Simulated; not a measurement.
# Na2O8As2Ca2, r2SCAN: a self-consistent calculation at fixed positions

Program: an electronic-structure code (development build), plane waves with its own PAW datasets. The cell is a known structure type with other elements put in, at an estimated volume. It was generated, and needn't be a real material.

## Input

Lengths are in Å, energies in eV and positions fractional. Keys for the starting density, mixing and convergence are left out.

```yaml
crystal:
  lattice:
    - [3.016827, 4.764631, 0.0]
    - [3.016827, -4.764631, 0.0]
    - [0.0, 0.0, -7.335112]
  atoms:
    - { symbol: Na, position: [0.5, 0.5, 0.0] }
    - { symbol: Na, position: [0.5, 0.5, 0.5] }
    - { symbol: O, position: [0.25, 0.75, 0.44] }
    - { symbol: O, position: [0.75, 0.25, 0.94] }
    - { symbol: O, position: [0.75, 0.25, 0.56] }
    - { symbol: O, position: [0.25, 0.75, 0.06] }
    - { symbol: O, position: [0.71, 0.82, 0.75] }
    - { symbol: O, position: [0.29, 0.18, 0.25] }
    - { symbol: O, position: [0.82, 0.71, 0.25] }
    - { symbol: O, position: [0.18, 0.29, 0.75] }
    - { symbol: As, position: [0.848, 0.152, 0.75] }
    - { symbol: As, position: [0.152, 0.848, 0.25] }
    - { symbol: Ca, position: [0.17, 0.83, 0.75] }
    - { symbol: Ca, position: [0.83, 0.17, 0.25] }
kpoints:
  mp_grid: { grid: [4, 4, 3], shift: [0.0, 0.0, 0.0] }
magnetization:
  spin_polarized: false
scf:
  occupations: { method: tetrahedron }
  lower_state_search: "off"
hamiltonian:
  pseudopotentials: { kind: paw }
  xc: r2scan
basis:
  ecutwfc: 500
```

## Result

- Free energy: -20907.6473 eV per cell, -1493.4034 eV per atom (its zero depends on the PAW datasets)
- Valence electrons: 116
- k-points at the start of the run: 14
- Spin: not polarised

Electrons near each atom are the smooth valence density's integral over a sphere (radii in Å: Na 1.40, O 0.95, As 1.40, Ca 1.40). The spheres may overlap, only waves up to 11 Å⁻¹ are summed, and the values aren't ionic charges.

| Atom | Electrons |
|---|---|
| Na 1 | 8.30 |
| Na 2 | 8.30 |
| O 3 | 5.80 |
| O 4 | 5.80 |
| O 5 | 5.80 |
| O 6 | 5.80 |
| O 7 | 5.78 |
| O 8 | 5.78 |
| O 9 | 5.78 |
| O 10 | 5.78 |
| As 11 | 16.96 |
| As 12 | 16.96 |
| Ca 13 | 8.30 |
| Ca 14 | 8.30 |

Long-wave Fourier components of the smooth valence density, as its integral over the cell times exp(-iG·r), in electrons:

| h k l | d, Å | Re | Im |
|---|---|---|---|
| 0 1 0 | 5.098 | 7.97 | 0.00 |
| 1 0 0 | 5.098 | 7.97 | 0.00 |
| 1 -1 0 | 4.765 | -5.68 | 0.00 |
| 0 1 1 | 4.186 | 15.3 | 0.00 |
| 0 1 -1 | 4.186 | -15.3 | 0.00 |
| 1 0 1 | 4.186 | -15.3 | 0.00 |
| 1 0 -1 | 4.186 | 15.3 | 0.00 |
| 1 -1 1 | 3.996 | -23.3 | 0.00 |
| 1 -1 -1 | 3.996 | 23.3 | 0.00 |
| 0 0 2 | 3.668 | -25.5 | 0.00 |
| 1 1 0 | 3.017 | 44.4 | 0.00 |
| 0 1 2 | 2.977 | -31.6 | 0.00 |
| 0 1 -2 | 2.977 | -31.6 | 0.00 |
| 1 0 2 | 2.977 | -31.6 | 0.00 |

This state isn't known to be the ground state.
